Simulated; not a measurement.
# CsCrP2S7, r2SCAN: a self-consistent calculation at fixed positions

Program: an electronic-structure code (development build), plane waves with its own PAW datasets. The cell is a slab in vacuum. It was generated, and needn't be a real material.

## Input

Lengths are in Å, energies in eV and positions fractional. Keys for the starting density, mixing and convergence are left out.

```yaml
crystal:
  lattice:
    - [9.612681, 0.0, 0.0]
    - [-0.074392, -6.422808, 0.0]
    - [0.0, 0.0, 21.23881358]
  atoms:
    - { symbol: Cs, position: [0.764603, 0.933585, 0.4858211] }
    - { symbol: Cr, position: [0.234881, 0.592629, 0.5084348] }
    - { symbol: P, position: [0.317075, 0.984784, 0.47893451] }
    - { symbol: P, position: [0.961495, 0.41566, 0.59978932] }
    - { symbol: S, position: [0.418849, 0.791748, 0.54784895] }
    - { symbol: S, position: [0.997302, 0.373451, 0.49557606] }
    - { symbol: S, position: [0.145984, 0.911417, 0.47440795] }
    - { symbol: S, position: [0.588584, 0.505178, 0.41040262] }
    - { symbol: S, position: [0.35839, 0.239856, 0.55201651] }
    - { symbol: S, position: [0.259857, 0.447686, 0.40021068] }
    - { symbol: S, position: [0.434137, 0.982094, 0.40205647] }
kpoints:
  mp_grid: { grid: [2, 3, 1], shift: [0.0, 0.0, 0.0] }
magnetization:
  spin_polarized: false
scf:
  occupations: { method: fermi_dirac }
  lower_state_search: "off"
hamiltonian:
  pseudopotentials: { kind: paw }
  xc: r2scan
efield:
  axis: 3
  dipole_correction: true
  amplitude: 0.037
basis:
  ecutwfc: 500
```

## Result

- Free energy: -16921.6294 eV per cell, -1538.3299 eV per atom (its zero depends on the PAW datasets)
- Energy extrapolated to zero smearing: -16921.3913 eV per cell
- Valence electrons: 75
- k-points at the start of the run: 4
- Spin: not polarised

Electrons near each atom are the smooth valence density's integral over a sphere (radii in Å: Cs 1.40, Cr 1.40, P 1.39, S 1.32). The spheres may overlap, only waves up to 11 Å⁻¹ are summed, and the values aren't ionic charges.

| Atom | Electrons |
|---|---|
| Cs 1 | 6.67 |
| Cr 2 | 13.07 |
| P 3 | 6.03 |
| P 4 | 3.97 |
| S 5 | 5.33 |
| S 6 | 5.11 |
| S 7 | 5.93 |
| S 8 | 4.82 |
| S 9 | 5.13 |
| S 10 | 4.89 |
| S 11 | 5.33 |

Long-wave Fourier components of the smooth valence density, as its integral over the cell times exp(-iG·r), in electrons:

| h k l | d, Å | Re | Im |
|---|---|---|---|
| 0 0 1 | 21.239 | -68.8 | -5.38 |
| 0 0 2 | 10.619 | 53.1 | 8.10 |
| 1 0 0 | 9.612 | -5.30 | -24.7 |
| 1 0 1 | 8.757 | 2.75 | 28.3 |
| 1 0 -1 | 8.757 | 5.10 | 18.0 |
| 1 0 2 | 7.126 | 0.70 | -26.4 |
| 1 0 -2 | 7.126 | -1.39 | -11.9 |
| 0 0 3 | 7.080 | -34.1 | -6.99 |
| 0 1 0 | 6.423 | -6.36 | 5.89 |
| 0 1 1 | 6.148 | 6.24 | -7.35 |
| 0 1 -1 | 6.148 | 4.05 | -5.40 |
| 1 0 3 | 5.700 | -3.23 | 19.4 |
| 1 0 -3 | 5.700 | -4.83 | 9.10 |
| 0 1 2 | 5.496 | -3.98 | 9.49 |

This state isn't known to be the ground state.
